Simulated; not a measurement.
# SbBa2, a composed functional: a self-consistent calculation at fixed positions

Program: an electronic-structure code (development build), plane waves with its own PAW datasets. The cell is a known structure type with other elements put in, then strained and with its atoms displaced. It was generated, and needn't be a real material.

## Input

Lengths are in Å, energies in eV and positions fractional. Keys for the starting density, mixing and convergence are left out.

```yaml
crystal:
  lattice:
    - [0.015319, 4.113873, 4.118614]
    - [4.133886, 0.004528, 4.129405]
    - [4.141657, 4.132435, -0.003243]
  atoms:
    - { symbol: Sb, position: [0.95643, 0.01171, 0.01573] }
    - { symbol: Ba, position: [0.265276, 0.223385, 0.248707] }
    - { symbol: Ba, position: [0.723893, 0.768949, 0.761914] }
kpoints:
  mp_grid: { grid: [4, 4, 4], shift: [0.5, 0.0, 0.5] }
magnetization:
  spin_polarized: false
scf:
  occupations: { method: fermi_dirac }
  lower_state_search: "off"
hamiltonian:
  pseudopotentials: { kind: paw }
  xc: { exchange: { b88: 0.69, slater: 0.31 }, correlation: lyp }
basis:
  ecutwfc: 420
```

## Result

- Free energy: -18210.0408 eV per cell, -6070.0136 eV per atom (its zero depends on the PAW datasets)
- Energy extrapolated to zero smearing: -18209.9960 eV per cell
- Valence electrons: 35
- k-points at the start of the run: 32
- Spin: not polarised

Electrons near each atom are the smooth valence density's integral over a sphere (radii in Å: Sb 1.40, Ba 1.40). The spheres may overlap, only waves up to 11 Å⁻¹ are summed, and the values aren't ionic charges.

| Atom | Electrons |
|---|---|
| Sb 1 | 13.21 |
| Ba 2 | 7.37 |
| Ba 3 | 7.36 |

Long-wave Fourier components of the smooth valence density, as the integral over the cell of the density times exp(-iG·r), in electrons:

| h k l | d, Å | Re | Im |
|---|---|---|---|
| 0 0 1 | 4.775 | 12.5 | -1.21 |
| 1 1 1 | 4.770 | 11.3 | 1.21 |
| 0 1 0 | 4.763 | 13.7 | -0.85 |
| 1 0 0 | 4.747 | 9.96 | 3.21 |
| 0 1 1 | 4.130 | 0.62 | -1.83 |
| 1 1 0 | 4.126 | 0.40 | 1.62 |
| 1 0 1 | 4.121 | 0.49 | 1.95 |
| 1 1 2 | 2.925 | 15.2 | -0.03 |
| 1 2 1 | 2.921 | 15.1 | 0.56 |
| 0 1 -1 | 2.921 | 15.2 | 0.60 |
| 1 0 -1 | 2.916 | 14.4 | 3.59 |
| 2 1 1 | 2.911 | 14.4 | 3.55 |
| 1 -1 0 | 2.909 | 14.4 | 3.02 |
| 1 2 2 | 2.494 | 8.41 | -0.52 |

This state isn't known to be the ground state.
